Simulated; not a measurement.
# ReO6Eu2Zn, r2SCAN: a self-consistent calculation at fixed positions

Program: an electronic-structure code (development build), plane waves with its own PAW datasets. The cell is a known structure type with other elements put in, at an estimated volume. It was generated, and needn't be a real material.

## Input

Lengths are in Å, energies in eV and positions fractional. Keys for the starting density, mixing and convergence are left out.

```yaml
crystal:
  lattice:
    - [0.0, 5.624265, 0.0]
    - [5.624265, 0.0, 0.0]
    - [2.812133, 2.812133, -4.035487]
  atoms:
    - { symbol: Re, position: [0.5, 0.5, 0.0] }
    - { symbol: O, position: [0.257, 0.257, 0.486] }
    - { symbol: O, position: [0.743, 0.743, 0.514] }
    - { symbol: O, position: [0.2238, 0.2934, 0.0] }
    - { symbol: O, position: [0.2934, 0.7762, 0.0] }
    - { symbol: O, position: [0.7762, 0.7066, 0.0] }
    - { symbol: O, position: [0.7066, 0.2238, 0.0] }
    - { symbol: Eu, position: [0.75, 0.25, 0.5] }
    - { symbol: Eu, position: [0.25, 0.75, 0.5] }
    - { symbol: Zn, position: [0.0, 0.0, 0.0] }
kpoints:
  mp_grid: { grid: [4, 4, 5], shift: [0.5, 0.5, 0.0] }
magnetization:
  spin_polarized: false
scf:
  occupations: { method: gaussian, width: 0.1025 }
hamiltonian:
  pseudopotentials: { kind: paw }
  xc: r2scan
basis:
  ecutwfc: 500
```

## Result

- Free energy: -35171.7806 eV per cell, -3517.1781 eV per atom (its zero depends on the PAW datasets)
- Energy extrapolated to zero smearing: -35171.7367 eV per cell
- Valence electrons: 97
- k-points at the start of the run: 40 (the crystal's symmetry wasn't imposed)
- Spin: not polarised

Electrons near each atom are the smooth valence density's integral over a sphere (radii in Å: Re 1.40, O 0.95, Eu 1.40, Zn 1.40). The spheres may overlap, only waves up to 11 Å⁻¹ are summed, and the values aren't ionic charges.

| Atom | Electrons |
|---|---|
| Re 1 | 14.53 |
| O 2 | 5.75 |
| O 3 | 5.75 |
| O 4 | 5.76 |
| O 5 | 5.76 |
| O 6 | 5.76 |
| O 7 | 5.76 |
| Eu 8 | 14.58 |
| Eu 9 | 14.58 |
| Zn 10 | 11.63 |

Long-wave Fourier components of the smooth valence density, as its integral over the cell times exp(-iG·r), in electrons:

| h k l | d, Å | Re | Im |
|---|---|---|---|
| 0 1 1 | 4.614 | -2.71 | 0.00 |
| 1 0 1 | 4.614 | -2.71 | 0.00 |
| 0 1 0 | 4.614 | -2.71 | 0.00 |
| 1 0 0 | 4.614 | -2.71 | 0.00 |
| 0 0 1 | 4.035 | 6.50 | 0.00 |
| 1 -1 0 | 3.977 | 5.54 | 0.00 |
| 1 1 1 | 3.977 | 5.54 | -0.01 |
| 1 1 2 | 2.833 | 24.6 | 0.01 |
| 1 -1 1 | 2.833 | 24.6 | 0.00 |
| 1 -1 -1 | 2.833 | 24.6 | 0.00 |
| 1 1 0 | 2.833 | 24.6 | 0.01 |
| 0 2 1 | 2.812 | 26.9 | 0.01 |
| 2 0 1 | 2.812 | 26.9 | 0.01 |
| 0 1 2 | 2.427 | 1.41 | 0.00 |

This state isn't known to be the ground state.
